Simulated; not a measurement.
# Ni2Sm2, a composed functional: a self-consistent calculation at fixed positions

Program: an electronic-structure code (development build), plane waves with its own PAW datasets. The system is an isolated atom, molecule or cluster in a periodic box.

## Input

Lengths are in Å, energies in eV and positions fractional. Keys for the starting density, mixing and convergence are left out.

```yaml
crystal:
  lattice:
    - [15.343465, 0.0, 0.0]
    - [0.0, 15.343465, 0.0]
    - [0.0, 0.0, 15.343465]
  atoms:
    - { symbol: Ni, position: [0.5, 0.5, 0.5], spin: 2 }
    - { symbol: Sm, position: [0.591724265, 0.408275735, 0.388798264], spin: 5 }
    - { symbol: Sm, position: [0.591724265, 0.408275735, 0.611201736], spin: 5 }
    - { symbol: Ni, position: [0.5, 0.5, 0.722403472], spin: 2 }
kpoints:
  mp_grid: { grid: [1, 1, 1], shift: [0.0, 0.0, 0.0] }
magnetization:
  spin_polarized: true
scf:
  occupations: { method: fermi_dirac }
hamiltonian:
  pseudopotentials: { kind: paw }
  xc: { exchange: r2scan, correlation: pbesol }
basis:
  ecutwfc: 500
```

## Result

- Free energy: -28228.2118 eV per cell, -7057.0529 eV per atom (its zero depends on the PAW datasets)
- Energy extrapolated to zero smearing: -28228.1539 eV per cell
- Valence electrons: 68
- k-points at the start of the run: 1 (the crystal's symmetry wasn't imposed)
- Spin: collinear
- Total spin moment of the cell: about 12.0 μB

Electrons near each atom are the smooth valence density's integral over a sphere (radii in Å: Ni 1.38, Sm 1.40). The spheres may overlap, only waves up to 11 Å⁻¹ are summed, and the values aren't ionic charges. The spin moments are the program's own, from other spheres that don't overlap.

| Atom | Electrons | Spin moment, μB |
|---|---|---|
| Ni 1 | 17.31 | -0.74 |
| Sm 2 | 13.86 | 5.93 |
| Sm 3 | 13.90 | 5.84 |
| Ni 4 | 17.07 | -1.10 |

Long-wave Fourier components of the smooth valence density, as its integral over the cell times exp(-iG·r), in electrons:

| h k l | d, Å | Re | Im |
|---|---|---|---|
| 0 0 1 | 15.344 | -44.7 | 17.8 |
| 0 1 0 | 15.344 | -61.7 | -16.7 |
| 1 0 0 | 15.344 | -61.7 | 16.7 |
| 0 1 1 | 10.850 | 40.0 | -5.04 |
| 0 1 -1 | 10.850 | 40.0 | 30.0 |
| 1 0 1 | 10.850 | 40.0 | -30.0 |
| 1 0 -1 | 10.850 | 40.0 | 5.04 |
| 1 1 0 | 10.850 | 65.3 | 0.00 |
| 1 -1 0 | 10.850 | 47.7 | -27.1 |
| 1 1 1 | 8.859 | -42.9 | 17.2 |
| 1 1 -1 | 8.859 | -42.9 | -17.2 |
| 1 -1 1 | 8.859 | -29.5 | 37.7 |
| 1 -1 -1 | 8.859 | -29.7 | 2.93 |
| 0 0 2 | 7.672 | 6.41 | -5.71 |

This state isn't known to be the ground state.
